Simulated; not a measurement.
# Bi2Fe2O6, r2SCAN: a self-consistent calculation at fixed positions

Program: an electronic-structure code (development build), plane waves with its own PAW datasets. The cell matches entry 4336775 of the Crystallography Open Database, at 0.985 times its volume per atom.

## Input

Lengths are in Å, energies in eV and positions fractional. Keys for the starting density, mixing and convergence are left out.

```yaml
crystal:
  lattice:
    - [2.77538339, 1.60237191, 4.60003587]
    - [-2.77538339, 1.60237191, 4.60003587]
    - [0.0, -3.20474381, 4.60003587]
  atoms:
    - { symbol: Bi, position: [0.0, 0.0, 0.0] }
    - { symbol: Bi, position: [0.5, 0.5, 0.5] }
    - { symbol: Fe, position: [0.2208, 0.2208, 0.2208], spin: 4.0 }
    - { symbol: Fe, position: [0.7208, 0.7208, 0.7208], spin: 4.0 }
    - { symbol: O, position: [0.3977, 0.5231, 0.9343] }
    - { symbol: O, position: [0.9343, 0.3977, 0.5231] }
    - { symbol: O, position: [0.5231, 0.9343, 0.3977] }
    - { symbol: O, position: [0.4343, 0.0231, 0.8977] }
    - { symbol: O, position: [0.0231, 0.8977, 0.4343] }
    - { symbol: O, position: [0.8977, 0.4343, 0.0231] }
kpoints:
  mp_grid: { grid: [4, 4, 4], shift: [0.0, 0.0, 0.0] }
magnetization:
  spin_polarized: true
scf:
  occupations: { method: gaussian, width: 0.053 }
hamiltonian:
  pseudopotentials: { kind: paw }
  xc: r2scan
total_charge: 1
basis:
  ecutwfc: 500
```

## Result

- Free energy: -37215.5668 eV per cell, -3721.5567 eV per atom (its zero depends on the PAW datasets)
- Energy extrapolated to zero smearing: -37215.5657 eV per cell
- Valence electrons: 97
- k-points at the start of the run: 13
- Spin: collinear
- Total spin moment of the cell: about 9.0 μB

Electrons near each atom are the smooth valence density's integral over a sphere (radii in Å: Bi 1.40, Fe 1.40, O 0.95). The spheres may overlap, only waves up to 11 Å⁻¹ are summed, and the values aren't ionic charges. The spin moments are the program's own, from other spheres that don't overlap.

| Atom | Electrons | Spin moment, μB |
|---|---|---|
| Bi 1 | 12.57 | 0.01 |
| Bi 2 | 12.57 | 0.01 |
| Fe 3 | 15.80 | 3.62 |
| Fe 4 | 15.80 | 3.62 |
| O 5 | 5.68 | 0.16 |
| O 6 | 5.68 | 0.16 |
| O 7 | 5.68 | 0.16 |
| O 8 | 5.68 | 0.16 |
| O 9 | 5.68 | 0.16 |
| O 10 | 5.68 | 0.16 |

Long-wave Fourier components of the smooth valence density, as its integral over the cell times exp(-iG·r), in electrons:

| h k l | d, Å | Re | Im |
|---|---|---|---|
| 1 1 0 | 3.944 | -9.76 | -15.7 |
| 0 1 1 | 3.944 | -9.76 | -15.7 |
| 1 0 1 | 3.944 | -9.76 | -15.7 |
| 1 2 1 | 2.803 | 26.2 | 8.26 |
| 2 1 1 | 2.803 | 26.2 | 8.26 |
| 1 1 2 | 2.803 | 26.2 | 8.26 |
| 0 1 -1 | 2.775 | 26.2 | 0.00 |
| 1 0 -1 | 2.775 | 26.2 | 0.00 |
| 1 -1 0 | 2.775 | 26.2 | 0.00 |
| 0 1 2 | 2.376 | -8.65 | 6.66 |
| 0 2 1 | 2.376 | 8.65 | -6.66 |
| 1 0 2 | 2.376 | 8.65 | -6.66 |
| 1 2 0 | 2.376 | -8.65 | 6.66 |
| 2 0 1 | 2.376 | -8.65 | 6.66 |

This state isn't known to be the ground state.
